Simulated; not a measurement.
# Fe2O2Cl2, a composed functional: a self-consistent calculation at fixed positions

Program: an electronic-structure code (development build), plane waves with its own PAW datasets. The cell matches entry 1010309 of the Crystallography Open Database, at 0.961 times its volume per atom.

## Input

Lengths are in Å, energies in eV and positions fractional. Keys for the starting density, mixing and convergence are left out.

```yaml
crystal:
  lattice:
    - [3.69995618, 0.0, 0.0]
    - [0.0, 7.8439071, 0.0]
    - [0.0, 0.0, 3.25596144]
  atoms:
    - { symbol: Fe, position: [0.0, 0.097, 0.5], spin: 4.0 }
    - { symbol: Fe, position: [0.5, 0.903, 0.0], spin: -4.0 }
    - { symbol: O, position: [0.0, 0.917, 0.0], spin: 0.0 }
    - { symbol: O, position: [0.5, 0.083, 0.5], spin: 0.0 }
    - { symbol: Cl, position: [0.0, 0.305, 0.0], spin: 0.0 }
    - { symbol: Cl, position: [0.5, 0.695, 0.5], spin: 0.0 }
kpoints:
  mp_grid: { grid: [5, 3, 6], shift: [0.0, 0.0, 0.5] }
magnetization:
  spin_polarized: true
scf:
  occupations: { method: fermi_dirac }
hamiltonian:
  pseudopotentials: { kind: paw }
  xc: { exchange: { rpbe: 0.33, pbe: 0.67 }, correlation: lyp }
basis:
  ecutwfc: 420
```

## Result

- Free energy: -12267.2407 eV per cell, -2044.5401 eV per atom (its zero depends on the PAW datasets)
- Energy extrapolated to zero smearing: -12267.1482 eV per cell
- Valence electrons: 58
- k-points at the start of the run: 18
- Spin: collinear
- Total spin moment of the cell: about 0.0 μB

Electrons near each atom are the smooth valence density's integral over a sphere (radii in Å: Fe 1.40, O 0.95, Cl 1.28). The spheres may overlap, only waves up to 11 Å⁻¹ are summed, and the values aren't ionic charges. The spin moments are the program's own, from other spheres that don't overlap.

| Atom | Electrons | Spin moment, μB |
|---|---|---|
| Fe 1 | 16.21 | 2.75 |
| Fe 2 | 16.21 | -2.76 |
| O 3 | 5.74 | -0.07 |
| O 4 | 5.74 | 0.07 |
| Cl 5 | 6.25 | 0.17 |
| Cl 6 | 6.25 | -0.17 |

Long-wave Fourier components of the smooth valence density, as its integral over the cell times exp(-iG·r), in electrons:

| h k l | d, Å | Re | Im |
|---|---|---|---|
| 0 1 0 | 7.844 | 30.2 | 0.00 |
| 0 2 0 | 3.922 | 6.55 | 0.00 |
| 1 1 0 | 3.346 | 0.00 | -16.4 |
| 1 -1 0 | 3.346 | 0.00 | 16.4 |
| 0 1 1 | 3.007 | 0.00 | 10.7 |
| 0 1 -1 | 3.007 | 0.00 | 10.7 |
| 1 2 0 | 2.691 | 0.00 | -9.14 |
| 1 -2 0 | 2.691 | 0.00 | 9.14 |
| 0 3 0 | 2.615 | -0.51 | 0.00 |
| 0 2 1 | 2.505 | 0.00 | 28.9 |
| 0 2 -1 | 2.505 | 0.00 | 28.9 |
| 1 0 1 | 2.444 | -7.36 | 0.00 |
| 1 0 -1 | 2.444 | -7.36 | 0.00 |
| 1 1 1 | 2.334 | -10.9 | 0.00 |

This state isn't known to be the ground state.
